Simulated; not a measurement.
# TbBi, a composed functional: a self-consistent calculation at fixed positions

Program: an electronic-structure code (development build), plane waves with its own PAW datasets. The cell is a known structure type with other elements put in, then strained and with its atoms displaced. It was generated, and needn't be a real material.

## Input

Lengths are in Å, energies in eV and positions fractional. Keys for the starting density, mixing and convergence are left out.

```yaml
crystal:
  lattice:
    - [0.084313, 3.204149, 3.116288]
    - [3.121286, 0.108778, 3.091823]
    - [3.185157, 3.243555, 0.044907]
  atoms:
    - { symbol: Tb, position: [0.925699, 0.009191, 0.974175] }
    - { symbol: Bi, position: [0.530797, 0.432762, 0.536675] }
kpoints:
  mp_grid: { grid: [5, 5, 5], shift: [0.0, 0.5, 0.5] }
magnetization:
  spin_polarized: false
scf:
  occupations: { method: cold, width: 0.1182 }
hamiltonian:
  pseudopotentials: { kind: paw }
  xc: { exchange: r2scan, correlation: pbe }
basis:
  ecutwfc: 500
```

## Result

- Free energy: -22360.5748 eV per cell, -11180.2874 eV per atom (its zero depends on the PAW datasets)
- Energy extrapolated to zero smearing: -22360.5750 eV per cell
- Valence electrons: 34
- k-points at the start of the run: 63
- Spin: not polarised

Electrons near each atom are the smooth valence density's integral over a sphere (radii in Å: Tb 1.40, Bi 1.40). The spheres may overlap, only waves up to 11 Å⁻¹ are summed, and the values aren't ionic charges.

| Atom | Electrons |
|---|---|
| Tb 1 | 16.83 |
| Bi 2 | 13.22 |

Long-wave Fourier components of the smooth valence density, as its integral over the cell times exp(-iG·r), in electrons:

| h k l | d, Å | Re | Im |
|---|---|---|---|
| 1 1 1 | 3.693 | 1.41 | 7.19 |
| 0 0 1 | 3.623 | 3.61 | 4.32 |
| 1 0 0 | 3.564 | 2.32 | 7.68 |
| 0 1 0 | 3.528 | 4.34 | -4.59 |
| 1 0 1 | 3.166 | 17.3 | 3.56 |
| 0 1 1 | 3.108 | 19.9 | 2.81 |
| 1 1 0 | 3.081 | 18.8 | 6.52 |
| 1 1 2 | 2.272 | 11.9 | 4.75 |
| 2 1 1 | 2.233 | 9.56 | 6.55 |
| 1 2 1 | 2.195 | 12.1 | 6.32 |
| 0 1 -1 | 2.184 | 12.3 | 1.17 |
| 1 0 -1 | 2.182 | 13.2 | 2.76 |
| 1 -1 0 | 2.168 | 11.4 | 1.39 |
| 2 1 2 | 1.940 | -0.92 | 8.56 |

This state isn't known to be the ground state.
